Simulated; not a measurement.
# S4SbMn3, r2SCAN: a self-consistent calculation at fixed positions

Program: an electronic-structure code (development build), plane waves with its own PAW datasets. The cell is a known structure type with other elements put in, at an estimated volume. It was generated, and needn't be a real material.

## Input

Lengths are in Å, energies in eV and positions fractional. Keys for the starting density, mixing and convergence are left out.

```yaml
crystal:
  lattice:
    - [0.0, 5.46697402, 0.0]
    - [5.46697402, 0.0, 0.0]
    - [2.73348701, 2.73348701, -5.45739189]
  atoms:
    - { symbol: S, position: [0.61685, 0.61685, 0.25784] }
    - { symbol: S, position: [0.38315, 0.87469, 0.74216] }
    - { symbol: S, position: [0.12531, 0.12531, 0.25784] }
    - { symbol: S, position: [0.87469, 0.38315, 0.74216] }
    - { symbol: Sb, position: [0.0, 0.0, 0.0] }
    - { symbol: Mn, position: [0.25, 0.75, 0.5] }
    - { symbol: Mn, position: [0.75, 0.25, 0.5] }
    - { symbol: Mn, position: [0.5, 0.5, 0.0] }
kpoints:
  mp_grid: { grid: [4, 4, 4], shift: [0.0, 0.0, 0.0] }
magnetization:
  spin_polarized: false
scf:
  occupations: { method: fermi_dirac }
  lower_state_search: "off"
hamiltonian:
  pseudopotentials: { kind: paw }
  xc: r2scan
basis:
  ecutwfc: 500
```

## Result

- Free energy: -21831.5907 eV per cell, -2728.9488 eV per atom (its zero depends on the PAW datasets)
- Energy extrapolated to zero smearing: -21831.4465 eV per cell
- Valence electrons: 84
- k-points at the start of the run: 13
- Spin: not polarised

Electrons near each atom are the smooth valence density's integral over a sphere (radii in Å: S 1.32, Sb 1.40, Mn 1.40). The spheres may overlap, only waves up to 11 Å⁻¹ are summed, and the values aren't ionic charges.

| Atom | Electrons |
|---|---|
| S 1 | 5.51 |
| S 2 | 5.51 |
| S 3 | 5.51 |
| S 4 | 5.51 |
| Sb 5 | 13.25 |
| Mn 6 | 14.50 |
| Mn 7 | 14.50 |
| Mn 8 | 14.43 |

Long-wave Fourier components of the smooth valence density, as its integral over the cell times exp(-iG·r), in electrons:

| h k l | d, Å | Re | Im |
|---|---|---|---|
| 0 0 1 | 5.457 | -1.88 | 0.00 |
| 0 1 0 | 4.888 | -1.41 | 0.00 |
| 0 1 1 | 4.888 | -1.41 | 0.00 |
| 1 0 0 | 4.888 | -1.41 | 0.00 |
| 1 0 1 | 4.888 | -1.41 | 0.00 |
| 1 1 1 | 3.866 | -1.36 | 0.00 |
| 1 -1 0 | 3.866 | -1.36 | 0.00 |
| 1 1 0 | 3.155 | 41.2 | -11.3 |
| 1 1 2 | 3.155 | 41.2 | 11.3 |
| 1 -1 1 | 3.155 | 41.2 | -11.3 |
| 1 -1 -1 | 3.155 | 41.2 | 11.3 |
| 0 1 2 | 3.029 | -1.40 | 0.00 |
| 0 1 -1 | 3.029 | -1.40 | 0.00 |
| 1 0 2 | 3.029 | -1.40 | 0.00 |

This state isn't known to be the ground state.
